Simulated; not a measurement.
# Pt2Ti2As2S4, r2SCAN: a self-consistent calculation at fixed positions

Program: an electronic-structure code (development build), plane waves with its own PAW datasets. The cell is a known structure type with other elements put in, at an estimated volume. It was generated, and needn't be a real material.

## Input

Lengths are in Å, energies in eV and positions fractional. Keys for the starting density, mixing and convergence are left out.

```yaml
crystal:
  lattice:
    - [3.74543502, 0.0, 0.0]
    - [1.87271751, -7.91567157, 0.0]
    - [0.0, 0.0, -5.83553933]
  atoms:
    - { symbol: Pt, position: [0.233, 0.64, 0.75] }
    - { symbol: Pt, position: [0.873, 0.36, 0.25] }
    - { symbol: Ti, position: [0.506, 0.092, 0.751], spin: 1.0 }
    - { symbol: Ti, position: [0.598, 0.908, 0.251], spin: 1.0 }
    - { symbol: As, position: [0.282, 0.54, 0.133] }
    - { symbol: As, position: [0.822, 0.46, 0.633] }
    - { symbol: S, position: [0.466, 0.168, 0.35] }
    - { symbol: S, position: [0.634, 0.832, 0.85] }
    - { symbol: S, position: [0.166, 0.768, 0.35] }
    - { symbol: S, position: [0.934, 0.232, 0.85] }
kpoints:
  mp_grid: { grid: [5, 3, 3], shift: [0.5, 0.5, 0.5] }
magnetization:
  spin_polarized: true
scf:
  occupations: { method: fermi_dirac }
hamiltonian:
  pseudopotentials: { kind: paw }
  xc: r2scan
basis:
  ecutwfc: 500
```

## Result

- Free energy: -43440.2800 eV per cell, -4344.0280 eV per atom (its zero depends on the PAW datasets)
- Energy extrapolated to zero smearing: -43440.1851 eV per cell
- Valence electrons: 114
- k-points at the start of the run: 23
- Spin: collinear
- Total spin moment of the cell: about 2.6 μB

Electrons near each atom are the smooth valence density's integral over a sphere (radii in Å: Pt 1.40, Ti 1.40, As 1.40, S 1.32). The spheres may overlap, only waves up to 11 Å⁻¹ are summed, and the values aren't ionic charges. The spin moments are the program's own, from other spheres that don't overlap.

| Atom | Electrons | Spin moment, μB |
|---|---|---|
| Pt 1 | 17.29 | 0.00 |
| Pt 2 | 17.29 | 0.00 |
| Ti 3 | 11.46 | 0.71 |
| Ti 4 | 11.46 | 0.71 |
| As 5 | 14.52 | 0.05 |
| As 6 | 14.52 | 0.05 |
| S 7 | 5.69 | -0.02 |
| S 8 | 5.69 | -0.02 |
| S 9 | 5.76 | -0.01 |
| S 10 | 5.76 | -0.01 |

Long-wave Fourier components of the smooth valence density, as its integral over the cell times exp(-iG·r), in electrons:

| h k l | d, Å | Re | Im |
|---|---|---|---|
| 0 1 0 | 7.916 | -23.4 | 0.00 |
| 0 1 1 | 4.697 | -6.48 | 3.56 |
| 0 1 -1 | 4.697 | 6.48 | 3.56 |
| 0 2 0 | 3.958 | 11.6 | 0.00 |
| 1 0 0 | 3.645 | -3.24 | 1.02 |
| 1 1 0 | 3.645 | -3.24 | 1.02 |
| 0 2 1 | 3.276 | 26.7 | -4.67 |
| 0 2 -1 | 3.276 | -26.7 | -4.67 |
| 1 0 1 | 3.091 | 0.80 | -10.9 |
| 1 0 -1 | 3.091 | -7.21 | -7.74 |
| 1 1 1 | 3.091 | -0.81 | 10.9 |
| 1 1 -1 | 3.091 | 7.21 | 7.74 |
| 1 2 0 | 3.054 | -39.3 | 13.4 |
| 1 -1 0 | 3.054 | -39.3 | 13.4 |

This state isn't known to be the ground state.
